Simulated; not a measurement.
# Rb4I3Cl, r2SCAN: a self-consistent calculation at fixed positions

Program: an electronic-structure code (development build), plane waves with its own PAW datasets. The cell is a known structure type with other elements put in, then strained and with its atoms displaced. It was generated, and needn't be a real material.

## Input

Lengths are in Å, energies in eV and positions fractional. Keys for the starting density, mixing and convergence are left out.

```yaml
crystal:
  lattice:
    - [7.408239, 0.01426, -0.015881]
    - [0.01426, 7.441843, -0.023421]
    - [-0.015881, -0.023421, 7.441536]
  atoms:
    - { symbol: Rb, position: [0.000578, 0.004664, 0.007272] }
    - { symbol: Rb, position: [0.487853, 0.511258, 0.014818] }
    - { symbol: Rb, position: [0.518151, 0.993582, 0.496867] }
    - { symbol: Rb, position: [0.016199, 0.490892, 0.491183] }
    - { symbol: I, position: [0.981185, 0.513076, 0.989011] }
    - { symbol: I, position: [0.000668, 0.008846, 0.497671] }
    - { symbol: I, position: [0.50004, 0.994777, 0.975383] }
    - { symbol: Cl, position: [0.500207, 0.492283, 0.51877] }
kpoints:
  mp_grid: { grid: [3, 3, 3], shift: [0.0, 0.5, 0.5] }
magnetization:
  spin_polarized: false
scf:
  occupations: { method: methfessel_paxton, width: 0.0953 }
  lower_state_search: "off"
hamiltonian:
  pseudopotentials: { kind: paw }
  xc: r2scan
basis:
  ecutwfc: 500
```

## Result

- Free energy: -36793.9736 eV per cell, -4599.2467 eV per atom (its zero depends on the PAW datasets)
- Energy extrapolated to zero smearing: -36793.9736 eV per cell
- Valence electrons: 94
- k-points at the start of the run: 14
- Spin: not polarised

Electrons near each atom are the smooth valence density's integral over a sphere (radii in Å: Rb 1.40, I 1.40, Cl 1.28). The spheres may overlap, only waves up to 11 Å⁻¹ are summed, and the values aren't ionic charges.

| Atom | Electrons |
|---|---|
| Rb 1 | 7.44 |
| Rb 2 | 7.44 |
| Rb 3 | 7.44 |
| Rb 4 | 7.44 |
| I 5 | 15.14 |
| I 6 | 15.14 |
| I 7 | 15.14 |
| Cl 8 | 6.17 |

Long-wave Fourier components of the smooth valence density, as its integral over the cell times exp(-iG·r), in electrons:

| h k l | d, Å | Re | Im |
|---|---|---|---|
| 0 1 0 | 7.442 | 9.14 | 0.79 |
| 0 0 1 | 7.441 | 8.89 | 2.43 |
| 1 0 0 | 7.408 | 9.01 | 1.29 |
| 0 1 -1 | 5.279 | -8.37 | 2.25 |
| 1 0 -1 | 5.261 | -8.15 | 3.19 |
| 1 1 0 | 5.260 | -8.37 | -0.95 |
| 0 1 1 | 5.245 | -8.57 | 3.95 |
| 1 -1 0 | 5.240 | -8.01 | 1.27 |
| 1 0 1 | 5.239 | -8.51 | -0.93 |
| 1 1 -1 | 4.311 | -20.7 | 1.64 |
| 1 -1 1 | 4.287 | -20.2 | -6.23 |
| 1 -1 -1 | 4.282 | -20.8 | -0.56 |
| 1 1 1 | 4.280 | -20.5 | -4.05 |
| 0 2 0 | 3.721 | 61.1 | -2.08 |

This state isn't known to be the ground state.
